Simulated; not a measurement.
# CSH4, r2SCAN: a self-consistent calculation at fixed positions

Program: an electronic-structure code (development build), plane waves with its own PAW datasets. The system is an isolated atom, molecule or cluster in a periodic box.

## Input

Lengths are in Å, energies in eV and positions fractional. Keys for the starting density, mixing and convergence are left out.

```yaml
crystal:
  lattice:
    - [11.713466, 0.0, 0.0]
    - [0.0, 11.631256, 0.0]
    - [0.0, 0.0, 11.484763]
  atoms:
    - { symbol: C, position: [0.530327617, 0.5229163, 0.53451125] }
    - { symbol: S, position: [0.402154614, 0.438918337, 0.525657829] }
    - { symbol: H, position: [0.597845386, 0.468210003, 0.561015584] }
    - { symbol: H, position: [0.549948369, 0.552713866, 0.443609221] }
    - { symbol: H, position: [0.525088149, 0.595002966, 0.589837039] }
    - { symbol: H, position: [0.404450545, 0.404997034, 0.410162961] }
kpoints:
  mp_grid: { grid: [1, 1, 1], shift: [0.0, 0.0, 0.0] }
magnetization:
  spin_polarized: false
scf:
  occupations: { method: fermi_dirac }
  lower_state_search: "off"
hamiltonian:
  pseudopotentials: { kind: paw }
  xc: r2scan
basis:
  ecutwfc: 500
```

## Result

- Free energy: -1221.7715 eV per cell, -203.6286 eV per atom (its zero depends on the PAW datasets)
- Energy extrapolated to zero smearing: -1221.7715 eV per cell
- Valence electrons: 14
- k-points at the start of the run: 1
- Spin: not polarised

Electrons near each atom are the smooth valence density's integral over a sphere (radii in Å: C 1.06, S 1.32, H 0.66). The spheres may overlap, only waves up to 11 Å⁻¹ are summed, and the values aren't ionic charges.

| Atom | Electrons |
|---|---|
| C 1 | 4.57 |
| S 2 | 5.65 |
| H 3 | 0.92 |
| H 4 | 0.84 |
| H 5 | 0.92 |
| H 6 | 0.73 |

Long-wave Fourier components of the smooth valence density, as its integral over the cell times exp(-iG·r), in electrons:

| h k l | d, Å | Re | Im |
|---|---|---|---|
| 1 0 0 | 11.713 | -11.8 | -2.20 |
| 0 1 0 | 11.631 | -12.5 | -1.49 |
| 0 0 1 | 11.485 | -12.8 | 1.83 |
| 1 1 0 | 8.254 | 9.01 | 2.74 |
| 1 -1 0 | 8.254 | 12.2 | 0.82 |
| 1 0 1 | 8.201 | 10.8 | 0.42 |
| 1 0 -1 | 8.201 | 10.9 | 3.61 |
| 0 1 1 | 8.172 | 11.4 | -0.29 |
| 0 1 -1 | 8.172 | 11.6 | 3.04 |
| 1 1 1 | 6.702 | -8.10 | -1.14 |
| 1 1 -1 | 6.702 | -8.50 | -3.91 |
| 1 -1 1 | 6.702 | -11.3 | 0.76 |
| 1 -1 -1 | 6.702 | -11.2 | -2.26 |
| 2 0 0 | 5.857 | 6.91 | 2.51 |

This state isn't known to be the ground state.
